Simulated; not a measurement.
# GdH2, a composed functional: a self-consistent calculation at fixed positions

Program: an electronic-structure code (development build), plane waves with its own PAW datasets. The cell is a known structure type with other elements put in, at an estimated volume. It was generated, and needn't be a real material.

## Input

Lengths are in Å, energies in eV and positions fractional. Keys for the starting density, mixing and convergence are left out.

```yaml
crystal:
  lattice:
    - [-2.04034412, 2.04034412, 2.50315401]
    - [2.04034412, -2.04034412, 2.50315401]
    - [2.04034412, 2.04034412, -2.50315401]
  atoms:
    - { symbol: Gd, position: [0.0, 0.0, 0.0] }
    - { symbol: H, position: [0.75, 0.25, 0.5] }
    - { symbol: H, position: [0.25, 0.75, 0.5] }
kpoints:
  mp_grid: { grid: [6, 6, 6], shift: [0.0, 0.0, 0.0] }
magnetization:
  spin_polarized: false
scf:
  occupations: { method: fermi_dirac }
  lower_state_search: standard
hamiltonian:
  pseudopotentials: { kind: paw }
  xc: { exchange: r2scan, correlation: pbesol }
basis:
  ecutwfc: 500
```

## Result

- Free energy: -9384.2541 eV per cell, -3128.0847 eV per atom (its zero depends on the PAW datasets)
- Energy extrapolated to zero smearing: -9384.1895 eV per cell
- Valence electrons: 20
- k-points at the start of the run: 112 (the crystal's symmetry wasn't imposed)
- Spin: not polarised

Electrons near each atom are the smooth valence density's integral over a sphere (radii in Å: Gd 1.40, H 0.66). The spheres may overlap, only waves up to 11 Å⁻¹ are summed, and the values aren't ionic charges.

| Atom | Electrons |
|---|---|
| Gd 1 | 15.79 |
| H 2 | 0.68 |
| H 3 | 0.68 |

Long-wave Fourier components of the smooth valence density, as the integral over the cell of the density times exp(-iG·r), in electrons:

| h k l | d, Å | Re | Im |
|---|---|---|---|
| 0 1 0 | 3.163 | 11.1 | 0.00 |
| 0 1 -1 | 3.163 | 11.1 | 0.00 |
| 1 0 0 | 3.163 | 11.0 | 0.00 |
| 1 0 -1 | 3.163 | 11.1 | 0.00 |
| 0 0 1 | 2.885 | 8.64 | 0.00 |
| 1 -1 0 | 2.885 | 8.64 | 0.00 |
| 1 1 -1 | 2.503 | 7.55 | 0.00 |
| 1 -1 1 | 2.040 | 7.95 | 0.00 |
| 1 -1 -1 | 2.040 | 7.95 | 0.00 |
| 0 2 -1 | 1.891 | 7.00 | 0.00 |
| 1 1 0 | 1.891 | 7.01 | 0.00 |
| 1 1 -2 | 1.891 | 7.00 | 0.00 |
| 2 0 -1 | 1.891 | 7.01 | 0.00 |
| 0 1 1 | 1.715 | 5.09 | 0.00 |

This state isn't known to be the ground state. Spin polarisation was switched off, and a magnetic state may lie much lower.
